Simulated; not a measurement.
# Ni6Se3SPb4, a composed functional: a self-consistent calculation at fixed positions

Program: an electronic-structure code (development build), plane waves with its own PAW datasets. The cell is a crystal's, with a point defect. It was generated, and needn't be a real material.

## Input

Lengths are in Å, energies in eV and positions fractional. Keys for the starting density, mixing and convergence are left out.

```yaml
crystal:
  lattice:
    - [5.835172, 3.309367, -4.876123]
    - [-2.945652, 4.982607, -0.020468]
    - [2.794883, 1.553785, 4.662687]
  atoms:
    - { symbol: Ni, position: [0.242464, 0.252546, 0.772811] }
    - { symbol: Ni, position: [0.764414, 0.773703, 0.259203] }
    - { symbol: Ni, position: [0.008111, 0.994474, 0.535644] }
    - { symbol: Ni, position: [0.494973, 0.521151, 0.949593] }
    - { symbol: Ni, position: [0.260832, 0.761693, 0.778174] }
    - { symbol: Ni, position: [0.766834, 0.230812, 0.25699] }
    - { symbol: Se, position: [0.21046, 0.499477, 0.036696] }
    - { symbol: S, position: [0.72157, 0.000504, 0.566494] }
    - { symbol: Se, position: [0.301907, 0.957729, 0.437817] }
    - { symbol: Se, position: [0.780794, 0.451422, 0.93558] }
    - { symbol: Pb, position: [0.02262, 0.504448, 0.50685] }
    - { symbol: Pb, position: [0.497205, 0.030983, 0.0191] }
    - { symbol: Pb, position: [0.997269, 0.963839, 0.996291] }
    - { symbol: Pb, position: [0.504006, 0.51864, 0.49049] }
kpoints:
  mp_grid: { grid: [2, 3, 3], shift: [0.5, 0.5, 0.5] }
magnetization:
  spin_polarized: false
scf:
  occupations: { method: methfessel_paxton, width: 0.1045 }
  lower_state_search: "off"
hamiltonian:
  pseudopotentials: { kind: paw }
  xc: { exchange: r2scan, correlation: pbe }
basis:
  ecutwfc: 500
```

## Result

- Free energy: -100085.6949 eV per cell, -7148.9782 eV per atom (its zero depends on the PAW datasets)
- Energy extrapolated to zero smearing: -100085.6946 eV per cell
- Valence electrons: 218
- k-points at the start of the run: 9
- Spin: not polarised

Electrons near each atom are the smooth valence density's integral over a sphere (radii in Å: Ni 1.38, Se 1.40, S 1.32, Pb 1.40). The spheres may overlap, only waves up to 11 Å⁻¹ are summed, and the values aren't ionic charges.

| Atom | Electrons |
|---|---|
| Ni 1 | 17.88 |
| Ni 2 | 17.63 |
| Ni 3 | 17.54 |
| Ni 4 | 17.65 |
| Ni 5 | 17.96 |
| Ni 6 | 17.75 |
| Se 7 | 15.52 |
| S 8 | 5.42 |
| Se 9 | 15.16 |
| Se 10 | 15.15 |
| Pb 11 | 11.94 |
| Pb 12 | 11.94 |
| Pb 13 | 11.98 |
| Pb 14 | 11.93 |

Long-wave Fourier components of the smooth valence density, as its integral over the cell times exp(-iG·r), in electrons:

| h k l | d, Å | Re | Im |
|---|---|---|---|
| 1 0 0 | 8.289 | 3.71 | -11.8 |
| 0 1 0 | 5.787 | -4.11 | 4.09 |
| 0 0 1 | 5.651 | 12.5 | 6.06 |
| 1 -1 0 | 4.774 | 14.0 | -1.27 |
| 1 0 -1 | 4.730 | -69.2 | 2.92 |
| 1 1 0 | 4.716 | 28.5 | -5.49 |
| 1 0 1 | 4.610 | 28.1 | 1.47 |
| 2 0 0 | 4.145 | -28.8 | 8.68 |
| 0 1 -1 | 4.080 | -31.9 | 4.35 |
| 0 1 1 | 4.006 | -28.2 | -16.3 |
| 1 1 -1 | 3.677 | -8.57 | 1.24 |
| 1 -1 -1 | 3.648 | -6.86 | -2.76 |
| 1 -1 1 | 3.645 | 1.82 | 14.5 |
| 1 1 1 | 3.567 | 7.84 | 18.8 |

This state isn't known to be the ground state.
